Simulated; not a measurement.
# Ag5Eu, PBE: a self-consistent calculation at fixed positions

Program: an electronic-structure code (development build), plane waves with its own PAW datasets. The cell is strained, with displaced atoms. It was generated, and needn't be a real material.

## Input

Lengths are in Å, energies in eV and positions fractional. Keys for the starting density, mixing and convergence are left out.

```yaml
crystal:
  lattice:
    - [5.507846, 0.007605, 0.014407]
    - [-2.747337, 4.7584, -0.000178]
    - [0.011905, 0.006704, 4.55088]
  atoms:
    - { symbol: Ag, position: [0.37247, 0.676677, 0.988704] }
    - { symbol: Ag, position: [0.677518, 0.340455, 0.049241] }
    - { symbol: Ag, position: [0.513017, 0.002808, 0.432618] }
    - { symbol: Ag, position: [0.50819, 0.48736, 0.499652] }
    - { symbol: Ag, position: [0.998751, 0.51486, 0.492355] }
    - { symbol: Eu, position: [0.967433, 0.973445, 0.012555] }
kpoints:
  mp_grid: { grid: [4, 4, 4], shift: [0.0, 0.0, 0.5] }
magnetization:
  spin_polarized: false
scf:
  occupations: { method: fermi_dirac }
  lower_state_search: "off"
hamiltonian:
  pseudopotentials: { kind: paw }
  xc: pbe
basis:
  ecutwfc: 420
```

## Result

- Free energy: -46711.9576 eV per cell, -7785.3263 eV per atom (its zero depends on the PAW datasets)
- Energy extrapolated to zero smearing: -46711.4675 eV per cell
- Valence electrons: 112
- k-points at the start of the run: 32
- Spin: not polarised

Electrons near each atom are the smooth valence density's integral over a sphere (radii in Å: Ag 1.40, Eu 1.40). The spheres may overlap, only waves up to 11 Å⁻¹ are summed, and the values aren't ionic charges.

| Atom | Electrons |
|---|---|
| Ag 1 | 18.22 |
| Ag 2 | 18.38 |
| Ag 3 | 18.34 |
| Ag 4 | 18.26 |
| Ag 5 | 18.21 |
| Eu 6 | 14.71 |

Long-wave Fourier components of the smooth valence density, as its integral over the cell times exp(-iG·r), in electrons:

| h k l | d, Å | Re | Im |
|---|---|---|---|
| 1 0 0 | 4.774 | -21.3 | 7.81 |
| 1 -1 0 | 4.762 | -16.6 | -0.76 |
| 0 1 0 | 4.762 | -18.7 | 2.98 |
| 0 0 1 | 4.551 | -2.36 | -11.9 |
| 1 0 1 | 3.304 | 12.4 | 7.43 |
| 1 -1 1 | 3.295 | 7.41 | 11.6 |
| 0 1 1 | 3.295 | 7.70 | -0.92 |
| 0 1 -1 | 3.285 | 16.1 | 6.88 |
| 1 -1 -1 | 3.285 | 15.5 | -2.69 |
| 1 0 -1 | 3.284 | 2.38 | -3.04 |
| 2 -1 0 | 2.754 | 19.4 | -4.73 |
| 1 1 0 | 2.754 | 19.5 | 0.81 |
| 1 -2 0 | 2.747 | 20.5 | 2.98 |
| 2 0 0 | 2.387 | 31.1 | 2.62 |

This state isn't known to be the ground state.
